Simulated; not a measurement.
# Cs2V2Zn2Te6, r2SCAN: a self-consistent calculation at fixed positions

Program: an electronic-structure code (development build), plane waves with its own PAW datasets. The cell is a slab in vacuum. It was generated, and needn't be a real material.

## Input

Lengths are in Å, energies in eV and positions fractional. Keys for the starting density, mixing and convergence are left out.

```yaml
crystal:
  lattice:
    - [4.328319, 0.0, 0.0]
    - [2.144228, 8.259444, 0.0]
    - [0.0, 0.0, 23.23399]
  atoms:
    - { symbol: Cs, position: [0.755368, 0.515726, 0.204335] }
    - { symbol: Cs, position: [0.283205, 0.455368, 0.443049] }
    - { symbol: V, position: [0.014064, 0.997803, 0.314154] }
    - { symbol: V, position: [0.004449, 0.001909, 0.073669] }
    - { symbol: Zn, position: [0.468619, 0.061982, 0.195255] }
    - { symbol: Zn, position: [0.537681, 0.880244, 0.438963] }
    - { symbol: Te, position: [0.371587, 0.223558, 0.291985] }
    - { symbol: Te, position: [0.608666, 0.763318, 0.051475] }
    - { symbol: Te, position: [0.612723, 0.750503, 0.346684] }
    - { symbol: Te, position: [0.376296, 0.235336, 0.098031] }
    - { symbol: Te, position: [0.045678, 0.873694, 0.204881] }
    - { symbol: Te, position: [0.930465, 0.087315, 0.44571] }
kpoints:
  mp_grid: { grid: [4, 2, 1], shift: [0.5, 0.0, 0.0] }
magnetization:
  spin_polarized: false
scf:
  occupations: { method: fermi_dirac }
  lower_state_search: "off"
hamiltonian:
  pseudopotentials: { kind: paw }
  xc: r2scan
basis:
  ecutwfc: 500
```

## Result

- Free energy: -65829.3316 eV per cell, -5485.7776 eV per atom (its zero depends on the PAW datasets)
- Energy extrapolated to zero smearing: -65829.0785 eV per cell
- Valence electrons: 164
- k-points at the start of the run: 4
- Spin: not polarised

Electrons near each atom are the smooth valence density's integral over a sphere (radii in Å: Cs 1.40, V 1.40, Zn 1.40, Te 1.40). The spheres may overlap, only waves up to 11 Å⁻¹ are summed, and the values aren't ionic charges.

| Atom | Electrons |
|---|---|
| Cs 1 | 6.69 |
| Cs 2 | 6.68 |
| V 3 | 11.66 |
| V 4 | 11.51 |
| Zn 5 | 11.23 |
| Zn 6 | 11.20 |
| Te 7 | 14.17 |
| Te 8 | 14.00 |
| Te 9 | 14.19 |
| Te 10 | 14.10 |
| Te 11 | 14.21 |
| Te 12 | 14.11 |

Long-wave Fourier components of the smooth valence density, as its integral over the cell times exp(-iG·r), in electrons:

| h k l | d, Å | Re | Im |
|---|---|---|---|
| 0 0 1 | 23.234 | -1.93 | -108 |
| 0 0 2 | 11.617 | -4.75 | 0.60 |
| 0 1 0 | 8.259 | 56.3 | 5.17 |
| 0 1 1 | 7.782 | -0.46 | -36.2 |
| 0 1 -1 | 7.782 | -1.82 | 38.1 |
| 0 0 3 | 7.745 | 0.39 | -36.0 |
| 0 1 2 | 6.731 | -9.32 | 5.05 |
| 0 1 -2 | 6.731 | 5.52 | 6.74 |
| 0 0 4 | 5.809 | 0.34 | -5.38 |
| 0 1 3 | 5.649 | 2.17 | 0.51 |
| 0 1 -3 | 5.649 | -8.15 | 24.4 |
| 0 1 4 | 4.751 | -0.06 | 0.23 |
| 0 1 -4 | 4.751 | 4.34 | -1.39 |
| 0 0 5 | 4.647 | -9.08 | -35.4 |

This state isn't known to be the ground state.
